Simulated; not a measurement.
# Cu2Te2, PBE0: a self-consistent calculation at fixed positions

Program: an electronic-structure code (development build), plane waves with its own PAW datasets. The cell is strained, with displaced atoms. It was generated, and needn't be a real material.

## Input

Lengths are in Å, energies in eV and positions fractional. Keys for the starting density, mixing and convergence are left out.

```yaml
crystal:
  lattice:
    - [3.080496, -0.071166, 0.067443]
    - [-0.092287, 3.888502, 0.080492]
    - [0.149244, 0.137357, 6.673548]
  atoms:
    - { symbol: Cu, position: [0.978938, 0.539736, 0.447265], spin: 1.0 }
    - { symbol: Cu, position: [0.4991, 0.028615, 0.541452], spin: 1.0 }
    - { symbol: Te, position: [0.010473, 0.038379, 0.229635], spin: 0.0 }
    - { symbol: Te, position: [0.465275, 0.507477, 0.769548], spin: 0.0 }
kpoints:
  mp_grid: { grid: [4, 3, 2], shift: [0, 0, 0] }
magnetization:
  spin_polarized: true
scf:
  occupations: { method: cold, width: 0.1043 }
hamiltonian:
  pseudopotentials: { kind: paw }
  xc: pbe0
basis:
  ecutwfc: 420
```

## Result

The hybrid ran on the mesh above. Its free energy and density were then corrected to a 6×5×3 mesh, by adding the change that a PBE run showed between the two meshes.

- Free energy: -27215.5807 eV per cell, -6803.8952 eV per atom (its zero depends on the PAW datasets)
- Valence electrons: 70
- k-points at the start of the run: 14
- Spin: collinear, with every site's spin moment under 0.01 μB

Electrons near each atom are the smooth valence density's integral over a sphere (radii in Å: Cu 1.40, Te 1.40). The spheres may overlap, only waves up to 11 Å⁻¹ are summed, and the values aren't ionic charges.

| Atom | Electrons |
|---|---|
| Cu 1 | 19.08 |
| Cu 2 | 19.06 |
| Te 3 | 14.27 |
| Te 4 | 14.22 |

Long-wave Fourier components of the smooth valence density, as its integral over the cell times exp(-iG·r), in electrons:

| h k l | d, Å | Re | Im |
|---|---|---|---|
| 0 0 1 | 6.664 | -30.6 | -1.20 |
| 0 1 0 | 3.883 | -0.07 | -1.07 |
| 0 1 1 | 3.419 | -1.51 | -12.7 |
| 0 0 2 | 3.332 | 5.51 | 1.70 |
| 0 1 -1 | 3.294 | 0.43 | 9.90 |
| 1 0 0 | 3.075 | 0.08 | -0.82 |
| 1 0 1 | 2.842 | 2.46 | -27.8 |
| 1 0 -1 | 2.745 | -1.44 | 23.1 |
| 0 1 2 | 2.584 | -2.41 | -16.6 |
| 0 1 -2 | 2.477 | 5.18 | 20.1 |
| 1 -1 0 | 2.470 | -10.1 | -3.98 |
| 1 1 0 | 2.356 | -11.1 | 2.77 |
| 1 -1 1 | 2.323 | 23.4 | 7.64 |
| 1 0 2 | 2.313 | -2.04 | 13.8 |

This state isn't known to be the ground state.
